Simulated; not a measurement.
# CaPb3, PBE: a self-consistent calculation at fixed positions

Program: an electronic-structure code (development build), plane waves with its own PAW datasets. The cell is a known structure type with other elements put in, at an estimated volume. It was generated, and needn't be a real material.

## Input

Lengths are in Å, energies in eV and positions fractional. Keys for the starting density, mixing and convergence are left out.

```yaml
crystal:
  lattice:
    - [4.852634, 0.0, 0.0]
    - [0.0, 4.852634, 0.0]
    - [0.0, 0.0, 4.852634]
  atoms:
    - { symbol: Ca, position: [0.0, 0.0, 0.0] }
    - { symbol: Pb, position: [0.0, 0.5, 0.5] }
    - { symbol: Pb, position: [0.5, 0.0, 0.5] }
    - { symbol: Pb, position: [0.5, 0.5, 0.0] }
kpoints:
  mp_grid: { grid: [4, 4, 4], shift: [0.5, 0.5, 0.5] }
magnetization:
  spin_polarized: false
scf:
  occupations: { method: fermi_dirac }
  lower_state_search: "off"
hamiltonian:
  pseudopotentials: { kind: paw }
  xc: pbe
basis:
  ecutwfc: 420
```

## Result

- Free energy: -37537.4573 eV per cell, -9384.3643 eV per atom (its zero depends on the PAW datasets)
- Energy extrapolated to zero smearing: -37537.4234 eV per cell
- Valence electrons: 52
- k-points at the start of the run: 4
- Spin: not polarised

Electrons near each atom are the smooth valence density's integral over a sphere (radii in Å: Ca 1.40, Pb 1.40). The spheres may overlap, only waves up to 11 Å⁻¹ are summed, and the values aren't ionic charges.

| Atom | Electrons |
|---|---|
| Ca 1 | 8.44 |
| Pb 2 | 12.04 |
| Pb 3 | 12.04 |
| Pb 4 | 12.04 |

Long-wave Fourier components of the smooth valence density, as its integral over the cell times exp(-iG·r), in electrons:

| h k l | d, Å | Re | Im |
|---|---|---|---|
| 0 0 1 | 4.853 | -3.12 | 0.00 |
| 0 1 0 | 4.853 | -3.12 | 0.00 |
| 1 0 0 | 4.853 | -3.12 | 0.00 |
| 0 1 1 | 3.431 | -2.36 | 0.00 |
| 0 1 -1 | 3.431 | -2.36 | 0.00 |
| 1 0 1 | 3.431 | -2.36 | 0.00 |
| 1 0 -1 | 3.431 | -2.36 | 0.00 |
| 1 1 0 | 3.431 | -2.36 | 0.00 |
| 1 -1 0 | 3.431 | -2.36 | 0.00 |
| 1 1 1 | 2.802 | 26.0 | 0.00 |
| 1 1 -1 | 2.802 | 26.0 | 0.00 |
| 1 -1 1 | 2.802 | 26.0 | 0.00 |
| 1 -1 -1 | 2.802 | 26.0 | 0.00 |
| 0 0 2 | 2.426 | 21.8 | 0.00 |

This state isn't known to be the ground state.
